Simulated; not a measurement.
# Br4Be2Cl, a composed functional: a self-consistent calculation at fixed positions

Program: an electronic-structure code (development build), plane waves with its own PAW datasets. The cell is a crystal's, with a point defect. It was generated, and needn't be a real material.

## Input

Lengths are in Å, energies in eV and positions fractional. Keys for the starting density, mixing and convergence are left out.

```yaml
crystal:
  lattice:
    - [-0.004298, 0.008762, 5.858662]
    - [5.900157, 0.002598, -0.004318]
    - [2.954654, 5.523391, -2.923266]
  atoms:
    - { symbol: Br, position: [0.10854, 0.082082, 0.240719] }
    - { symbol: Br, position: [0.884985, 0.909366, 0.7444] }
    - { symbol: Br, position: [0.384191, 0.328678, 0.769809] }
    - { symbol: Br, position: [0.598402, 0.683444, 0.214126] }
    - { symbol: Be, position: [0.259538, 0.005469, 0.013018] }
    - { symbol: Be, position: [0.747041, 0.973878, 0.002921] }
    - { symbol: Cl, position: [0.376529, 0.90403, 0.724108] }
kpoints:
  mp_grid: { grid: [4, 4, 3], shift: [0.5, 0.0, 0.5] }
magnetization:
  spin_polarized: false
scf:
  occupations: { method: methfessel_paxton, width: 0.0442 }
  lower_state_search: "off"
hamiltonian:
  pseudopotentials: { kind: paw }
  xc: { exchange: { rpbe: 0.38, pbe: 0.62 }, correlation: pbesol }
basis:
  ecutwfc: 420
```

## Result

- Free energy: -12442.6134 eV per cell, -1777.5162 eV per atom (its zero depends on the PAW datasets)
- Energy extrapolated to zero smearing: -12442.6125 eV per cell
- Valence electrons: 39
- k-points at the start of the run: 24
- Spin: not polarised

Electrons near each atom are the smooth valence density's integral over a sphere (radii in Å: Br 1.40, Be 1.31, Cl 1.28). The spheres may overlap, only waves up to 11 Å⁻¹ are summed, and the values aren't ionic charges.

| Atom | Electrons |
|---|---|
| Br 1 | 6.10 |
| Br 2 | 6.06 |
| Br 3 | 6.07 |
| Br 4 | 6.19 |
| Be 5 | 1.79 |
| Be 6 | 1.80 |
| Cl 7 | 6.22 |

Long-wave Fourier components of the smooth valence density, as its integral over the cell times exp(-iG·r), in electrons:

| h k l | d, Å | Re | Im |
|---|---|---|---|
| 0 0 1 | 5.527 | 3.60 | 5.68 |
| 0 1 1 | 5.207 | 1.57 | 3.77 |
| 0 1 0 | 5.203 | 11.2 | 3.77 |
| 1 0 0 | 5.183 | -4.21 | -4.12 |
| 1 0 -1 | 5.170 | -4.16 | 4.27 |
| 1 -1 -1 | 4.160 | -0.70 | 4.75 |
| 1 1 0 | 4.154 | -0.26 | -4.75 |
| 1 -1 0 | 3.326 | 8.84 | -0.12 |
| 1 1 1 | 3.325 | -9.26 | -1.17 |
| 1 -1 -2 | 3.321 | -9.28 | 0.10 |
| 1 1 -1 | 3.316 | 8.74 | 1.13 |
| 0 1 2 | 3.126 | -2.33 | -3.44 |
| 0 1 -1 | 3.124 | -0.10 | -2.74 |
| 1 0 1 | 3.123 | 1.91 | -2.15 |

This state isn't known to be the ground state.
